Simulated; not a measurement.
# Cd6Hf2, PBE with spin-orbit coupling: a self-consistent calculation at fixed positions

Program: an electronic-structure code (development build), plane waves with its own PAW datasets. The cell is a known structure type with other elements put in, then strained and with its atoms displaced. It was generated, and needn't be a real material.

## Input

Lengths are in Å, energies in eV and positions fractional. Keys for the starting density, mixing and convergence are left out.

```yaml
crystal:
  lattice:
    - [3.572159, 4.887028, -0.188429]
    - [3.268722, -4.681024, 0.161666]
    - [0.017883, 0.158819, -4.702239]
  atoms:
    - { symbol: Cd, position: [0.291715, 0.121975, 0.801463] }
    - { symbol: Cd, position: [0.712653, 0.919864, 0.262389] }
    - { symbol: Cd, position: [0.098035, 0.26532, 0.27253] }
    - { symbol: Cd, position: [0.894018, 0.68358, 0.725881] }
    - { symbol: Hf, position: [0.334295, 0.641792, 0.767011] }
    - { symbol: Hf, position: [0.676443, 0.392137, 0.283685] }
    - { symbol: Cd, position: [0.766515, 0.14423, 0.724433] }
    - { symbol: Cd, position: [0.18353, 0.878232, 0.281491] }
kpoints:
  mp_grid: { grid: [3, 4, 4], shift: [0.5, 0.5, 0.0] }
magnetization:
  noncollinear: true
  spin_orbit: true
scf:
  occupations: { method: fermi_dirac }
hamiltonian:
  pseudopotentials: { kind: paw_fr }
  xc: pbe
basis:
  ecutwfc: 420
```

## Result

- Free energy: -81018.7399 eV per cell, -10127.3425 eV per atom (its zero depends on the PAW datasets)
- Energy extrapolated to zero smearing: -81018.6767 eV per cell
- Valence electrons: 172
- k-points at the start of the run: 24
- Spin: spinor wavefunctions, with every site's spin moment under 0.01 μB

Electrons near each atom are the smooth valence density's integral over a sphere (radii in Å: Cd 1.40, Hf 1.40). The spheres may overlap, only waves up to 11 Å⁻¹ are summed, and the values aren't ionic charges.

| Atom | Electrons |
|---|---|
| Cd 1 | 19.09 |
| Cd 2 | 19.17 |
| Cd 3 | 19.16 |
| Cd 4 | 19.06 |
| Hf 5 | 23.86 |
| Hf 6 | 23.96 |
| Cd 7 | 19.11 |
| Cd 8 | 19.12 |

Long-wave Fourier components of the smooth valence density, as its integral over the cell times exp(-iG·r), in electrons:

| h k l | d, Å | Re | Im |
|---|---|---|---|
| 1 0 0 | 5.722 | 6.89 | 2.99 |
| 0 1 0 | 5.399 | 10.7 | -3.35 |
| 1 -1 0 | 4.769 | -5.05 | -5.25 |
| 0 0 1 | 4.693 | -9.08 | -0.39 |
| 1 0 1 | 3.713 | 10.9 | -17.7 |
| 0 1 -1 | 3.607 | 18.0 | 6.45 |
| 1 0 -1 | 3.550 | -20.8 | -4.63 |
| 0 1 1 | 3.480 | -14.1 | -6.02 |
| 1 -1 1 | 3.469 | -2.93 | -7.00 |
| 1 1 0 | 3.415 | 16.7 | -3.77 |
| 1 -1 -1 | 3.234 | 8.91 | 10.6 |
| 2 -1 0 | 2.953 | 6.26 | -13.5 |
| 2 0 0 | 2.861 | -55.3 | -4.76 |
| 1 -2 0 | 2.817 | 1.01 | 10.6 |

This state isn't known to be the ground state.
